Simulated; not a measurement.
# InAu2Pr, PBE: a self-consistent calculation at fixed positions

Program: an electronic-structure code (development build), plane waves with its own PAW datasets. The cell is disordered. It was generated, and needn't be a real material.

## Input

Lengths are in Å, energies in eV and positions fractional. Keys for the starting density, mixing and convergence are left out.

```yaml
crystal:
  lattice:
    - [4.931844, -0.295911, 0.470916]
    - [0.082389, 4.667944, 0.317944]
    - [0.601143, 0.199004, 4.250839]
  atoms:
    - { symbol: In, position: [0.303668, 0.225894, 0.51028] }
    - { symbol: Au, position: [0.966592, 0.818423, 0.374127] }
    - { symbol: Au, position: [0.271258, 0.695638, 0.819399] }
    - { symbol: Pr, position: [0.740805, 0.313952, 0.900127] }
kpoints:
  mp_grid: { grid: [4, 4, 4], shift: [0.0, 0.5, 0.0] }
magnetization:
  spin_polarized: false
scf:
  occupations: { method: fermi_dirac }
  lower_state_search: "off"
hamiltonian:
  pseudopotentials: { kind: paw }
  xc: pbe
basis:
  ecutwfc: 420
```

## Result

- Free energy: -38831.0230 eV per cell, -9707.7557 eV per atom (its zero depends on the PAW datasets)
- Energy extrapolated to zero smearing: -38830.7785 eV per cell
- Valence electrons: 64
- k-points at the start of the run: 32
- Spin: not polarised

Electrons near each atom are the smooth valence density's integral over a sphere (radii in Å: In 1.40, Au 1.40, Pr 1.40). The spheres may overlap, only waves up to 11 Å⁻¹ are summed, and the values aren't ionic charges.

| Atom | Electrons |
|---|---|
| In 1 | 11.71 |
| Au 2 | 17.89 |
| Au 3 | 17.98 |
| Pr 4 | 10.46 |

Long-wave Fourier components of the smooth valence density, as its integral over the cell times exp(-iG·r), in electrons:

| h k l | d, Å | Re | Im |
|---|---|---|---|
| 1 0 0 | 4.820 | 9.24 | -12.9 |
| 0 1 0 | 4.638 | -0.68 | 10.4 |
| 0 0 1 | 4.148 | -7.18 | 8.15 |
| 1 0 1 | 3.591 | 3.09 | -5.23 |
| 1 -1 0 | 3.455 | -2.28 | -11.4 |
| 0 1 1 | 3.309 | -7.46 | -8.75 |
| 1 1 0 | 3.240 | 12.8 | 14.2 |
| 1 1 1 | 2.929 | 21.1 | 1.19 |
| 0 1 -1 | 2.913 | -8.80 | 8.51 |
| 1 0 -1 | 2.831 | -15.1 | 13.8 |
| 1 -1 1 | 2.757 | -27.4 | -5.78 |
| 1 -1 -1 | 2.563 | -8.27 | 23.2 |
| 2 0 0 | 2.410 | -8.97 | 9.50 |
| 2 0 1 | 2.337 | -7.32 | -21.5 |

This state isn't known to be the ground state.
